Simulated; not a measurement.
# GeRbI3, LDA: a self-consistent calculation at fixed positions

Program: an electronic-structure code (development build), plane waves with its own PAW datasets. The cell is strained, with displaced atoms. It was generated, and needn't be a real material.

## Input

Lengths are in Å, energies in eV and positions fractional. Keys for the starting density, mixing and convergence are left out.

```yaml
crystal:
  lattice:
    - [6.089489, -0.005103, -0.035591]
    - [-0.005103, 6.12037, 0.099564]
    - [-0.035591, 0.099564, 6.130819]
  atoms:
    - { symbol: Ge, position: [0.991177, 0.984182, 0.031023] }
    - { symbol: Rb, position: [0.505088, 0.482243, 0.516079] }
    - { symbol: I, position: [0.456088, 0.974569, 0.99947] }
    - { symbol: I, position: [0.034533, 0.495122, 0.005055] }
    - { symbol: I, position: [0.027488, 0.985311, 0.515972] }
kpoints:
  mp_grid: { grid: [3, 3, 3], shift: [0.5, 0.0, 0.5] }
magnetization:
  spin_polarized: false
scf:
  occupations: { method: fermi_dirac, width: 0.0488 }
  lower_state_search: "off"
hamiltonian:
  pseudopotentials: { kind: paw }
  xc: lda
basis:
  ecutwfc: 420
```

## Result

- Free energy: -29457.3192 eV per cell, -5891.4638 eV per atom (its zero depends on the PAW datasets)
- Energy extrapolated to zero smearing: -29457.3192 eV per cell
- Valence electrons: 74
- k-points at the start of the run: 14
- Spin: not polarised

Electrons near each atom are the smooth valence density's integral over a sphere (radii in Å: Ge 1.40, Rb 1.40, I 1.40). The spheres may overlap, only waves up to 11 Å⁻¹ are summed, and the values aren't ionic charges.

| Atom | Electrons |
|---|---|
| Ge 1 | 12.40 |
| Rb 2 | 7.40 |
| I 3 | 15.08 |
| I 4 | 15.07 |
| I 5 | 15.07 |

Long-wave Fourier components of the smooth valence density, as the integral over the cell of the density times exp(-iG·r), in electrons:

| h k l | d, Å | Re | Im |
|---|---|---|---|
| 0 0 1 | 6.128 | 20.0 | -0.62 |
| 0 1 0 | 6.118 | 19.9 | 3.71 |
| 1 0 0 | 6.089 | 20.1 | -8.85 |
| 0 1 1 | 4.402 | 3.83 | 1.21 |
| 1 0 -1 | 4.345 | 3.97 | -1.73 |
| 1 -1 0 | 4.319 | 4.00 | -3.03 |
| 1 1 0 | 4.313 | 5.29 | -1.91 |
| 1 0 1 | 4.295 | 4.44 | -5.57 |
| 0 1 -1 | 4.261 | 3.52 | 3.20 |
| 1 -1 -1 | 3.583 | -29.0 | 4.85 |
| 1 1 1 | 3.552 | -27.6 | -0.66 |
| 1 1 -1 | 3.503 | -28.2 | -0.61 |
| 1 -1 1 | 3.479 | -27.6 | 4.57 |
| 0 0 2 | 3.064 | 43.8 | -7.17 |

This state isn't known to be the ground state.
